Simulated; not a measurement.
# Al16N15C, PBEsol: a self-consistent calculation at fixed positions

Program: an electronic-structure code (development build), plane waves with its own PAW datasets. The cell is a crystal's, with a point defect. It was generated, and needn't be a real material.

## Input

Lengths are in Å, energies in eV and positions fractional. Keys for the starting density, mixing and convergence are left out.

```yaml
crystal:
  lattice:
    - [6.23194524, 0.0, 0.0]
    - [-3.11597262, 5.39702289, 0.0]
    - [0.0, 0.0, 10.06459156]
  atoms:
    - { symbol: Al, position: [0.166666667, 0.833333333, 0.0] }
    - { symbol: Al, position: [0.166666667, 0.833333333, 0.5] }
    - { symbol: Al, position: [0.166666667, 0.333333333, 0.0] }
    - { symbol: Al, position: [0.166666667, 0.333333333, 0.5] }
    - { symbol: Al, position: [0.666666667, 0.833333333, 0.0] }
    - { symbol: Al, position: [0.666666667, 0.833333333, 0.5] }
    - { symbol: Al, position: [0.666666667, 0.333333333, 0.0] }
    - { symbol: Al, position: [0.666666667, 0.333333333, 0.5] }
    - { symbol: Al, position: [0.333333333, 0.666666667, 0.25] }
    - { symbol: Al, position: [0.333333333, 0.666666667, 0.75] }
    - { symbol: Al, position: [0.333333333, 0.166666667, 0.25] }
    - { symbol: Al, position: [0.333333333, 0.166666667, 0.75] }
    - { symbol: Al, position: [0.833333333, 0.666666667, 0.25] }
    - { symbol: Al, position: [0.833333333, 0.666666667, 0.75] }
    - { symbol: Al, position: [0.833333333, 0.166666667, 0.25] }
    - { symbol: Al, position: [0.833333333, 0.166666667, 0.75] }
    - { symbol: "N", position: [0.166666667, 0.833333333, 0.1895] }
    - { symbol: "N", position: [0.166666667, 0.833333333, 0.6895] }
    - { symbol: "N", position: [0.166666667, 0.333333333, 0.1895] }
    - { symbol: "N", position: [0.166666667, 0.333333333, 0.6895] }
    - { symbol: "N", position: [0.666666667, 0.833333333, 0.1895] }
    - { symbol: "N", position: [0.666666667, 0.833333333, 0.6895] }
    - { symbol: "N", position: [0.666666667, 0.333333333, 0.1895] }
    - { symbol: "N", position: [0.666666667, 0.333333333, 0.6895] }
    - { symbol: "N", position: [0.333333333, 0.666666667, 0.4395] }
    - { symbol: "N", position: [0.333333333, 0.666666667, 0.9395] }
    - { symbol: "N", position: [0.333333333, 0.166666667, 0.4395] }
    - { symbol: "N", position: [0.333333333, 0.166666667, 0.9395] }
    - { symbol: "N", position: [0.833333333, 0.666666667, 0.4395] }
    - { symbol: "N", position: [0.833333333, 0.666666667, 0.9395] }
    - { symbol: "N", position: [0.833333333, 0.166666667, 0.4395] }
    - { symbol: C, position: [0.833333333, 0.166666667, 0.9395] }
kpoints:
  mp_grid: { grid: [4, 4, 2], shift: [0.0, 0.0, 0.0] }
magnetization:
  spin_polarized: true
  initial_magnetization: 1.0
scf:
  occupations: { method: gaussian, width: 0.0118 }
hamiltonian:
  pseudopotentials: { kind: paw }
  xc: pbesol
basis:
  ecutwfc: 420
```

## Result

- Free energy: -14358.3738 eV per cell, -448.6992 eV per atom (its zero depends on the PAW datasets)
- Energy extrapolated to zero smearing: -14358.3733 eV per cell
- Valence electrons: 127
- k-points at the start of the run: 8
- Spin: collinear
- Total spin moment of the cell: about 1.0 μB

Electrons near each atom are the smooth valence density's integral over a sphere (radii in Å: Al 1.40, N 1.02, C 1.06). The spheres may overlap, only waves up to 11 Å⁻¹ are summed, and the values aren't ionic charges. The spin moments are the program's own, from other spheres that don't overlap.

| Atom | Electrons | Spin moment, μB |
|---|---|---|
| Al 1 | 3.38 | 0.00 |
| Al 2 | 3.38 | 0.00 |
| Al 3 | 3.40 | 0.01 |
| Al 4 | 3.38 | 0.00 |
| Al 5 | 3.40 | 0.01 |
| Al 6 | 3.38 | 0.00 |
| Al 7 | 3.40 | 0.01 |
| Al 8 | 3.38 | 0.00 |
| Al 9 | 3.38 | 0.00 |
| Al 10 | 3.38 | 0.00 |
| Al 11 | 3.38 | 0.00 |
| Al 12 | 3.38 | 0.00 |
| Al 13 | 3.38 | 0.00 |
| Al 14 | 3.38 | 0.00 |
| Al 15 | 3.38 | 0.00 |
| Al 16 | 3.40 | 0.01 |
| N 17 | 5.14 | 0.00 |
| N 18 | 5.14 | 0.00 |
| N 19 | 5.13 | 0.02 |
| N 20 | 5.13 | 0.02 |
| N 21 | 5.13 | 0.02 |
| N 22 | 5.13 | 0.02 |
| N 23 | 5.13 | 0.02 |
| N 24 | 5.13 | 0.02 |
| N 25 | 5.14 | 0.01 |
| N 26 | 5.13 | 0.06 |
| N 27 | 5.14 | 0.01 |
| N 28 | 5.13 | 0.06 |
| N 29 | 5.14 | 0.01 |
| N 30 | 5.13 | 0.06 |
| N 31 | 5.14 | 0.00 |
| C 32 | 4.10 | 0.32 |

Long-wave Fourier components of the smooth valence density, as its integral over the cell times exp(-iG·r), in electrons:

| h k l | d, Å | Re | Im |
|---|---|---|---|
| 0 0 1 | 10.065 | -0.91 | -0.36 |
| 0 1 0 | 5.397 | -0.48 | 0.82 |
| 1 0 0 | 5.397 | -0.48 | -0.82 |
| 1 -1 0 | 5.397 | 0.48 | -0.82 |
| 0 0 2 | 5.032 | -0.71 | -0.68 |
| 0 1 1 | 4.756 | -0.75 | 0.59 |
| 0 1 -1 | 4.756 | -0.13 | 0.95 |
| 1 0 1 | 4.756 | -0.13 | -0.95 |
| 1 0 -1 | 4.756 | -0.75 | -0.59 |
| 1 -1 1 | 4.756 | 0.75 | -0.59 |
| 1 -1 -1 | 4.756 | 0.13 | -0.95 |
| 0 1 2 | 3.681 | -0.93 | 0.28 |
| 0 1 -2 | 3.681 | 0.23 | 0.95 |
| 1 0 2 | 3.681 | 0.23 | -0.95 |

This state isn't known to be the ground state.
